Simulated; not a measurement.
# Ni2Fe2, HSE06: a self-consistent calculation at fixed positions

Program: an electronic-structure code (development build), plane waves with its own PAW datasets. The cell is a known structure type with other elements put in, at an estimated volume. It was generated, and needn't be a real material.

## Input

Lengths are in Å, energies in eV and positions fractional. Keys for the starting density, mixing and convergence are left out.

```yaml
crystal:
  lattice:
    - [4.42158174, 0.0, 0.0]
    - [0.0, 3.90956903, 0.0]
    - [-0.37335036, 0.0, 2.73262467]
  atoms:
    - { symbol: Ni, position: [0.6752, 0.25, 0.0372], spin: 1.4 }
    - { symbol: Ni, position: [0.3248, 0.75, 0.9628], spin: -1.4 }
    - { symbol: Fe, position: [0.2164, 0.25, 0.4176], spin: 2.8 }
    - { symbol: Fe, position: [0.7836, 0.75, 0.5824], spin: -2.8 }
  symmetry: { detect: false, time_reversal: true }
kpoints:
  mp_grid: { grid: [3, 3, 4], shift: [0, 0, 0] }
magnetization:
  spin_polarized: true
scf:
  occupations: { method: fermi_dirac }
hamiltonian:
  pseudopotentials: { kind: paw }
  xc: hse06
basis:
  ecutwfc: 420
```

## Result

The hybrid ran on the mesh above. Its free energy and density were then corrected to a 4×5×7 mesh, by adding the change that a PBE run showed between the two meshes.

- Free energy: -20634.0130 eV per cell, -5158.5032 eV per atom (its zero depends on the PAW datasets)
- Valence electrons: 68
- k-points at the start of the run: 19
- Spin: collinear
- Total spin moment of the cell: about -8.8 μB

Electrons near each atom are the smooth valence density's integral over a sphere (radii in Å: Ni 1.38, Fe 1.40). The spheres may overlap, only waves up to 11 Å⁻¹ are summed, and the values aren't ionic charges. The spin moments are the program's own, from other spheres that don't overlap.

| Atom | Electrons | Spin moment, μB |
|---|---|---|
| Ni 1 | 18.10 | -1.03 |
| Ni 2 | 18.10 | -1.03 |
| Fe 3 | 15.67 | -3.45 |
| Fe 4 | 15.67 | -3.45 |

Long-wave Fourier components of the smooth valence density, as the integral over the cell of the density times exp(-iG·r), in electrons:

| h k l | d, Å | Re | Im |
|---|---|---|---|
| 1 0 0 | 4.381 | -8.57 | 0.00 |
| 1 1 0 | 2.917 | 2.15 | 0.00 |
| 1 -1 0 | 2.917 | -2.15 | 0.00 |
| 0 0 1 | 2.733 | 6.73 | 0.00 |
| 1 0 -1 | 2.474 | -9.80 | 0.00 |
| 0 1 1 | 2.240 | -14.4 | 0.00 |
| 0 1 -1 | 2.240 | 14.4 | 0.00 |
| 2 0 0 | 2.190 | -29.7 | 0.00 |
| 1 0 1 | 2.189 | -17.2 | 0.00 |
| 1 1 -1 | 2.091 | 33.1 | 0.00 |
| 1 -1 -1 | 2.091 | -33.1 | 0.00 |
| 0 2 0 | 1.955 | -36.8 | 0.00 |
| 2 1 0 | 1.911 | -22.7 | 0.00 |
| 2 -1 0 | 1.911 | 22.7 | 0.00 |

This state isn't known to be the ground state. The atoms' spin moments are those before the correction to the finer mesh.
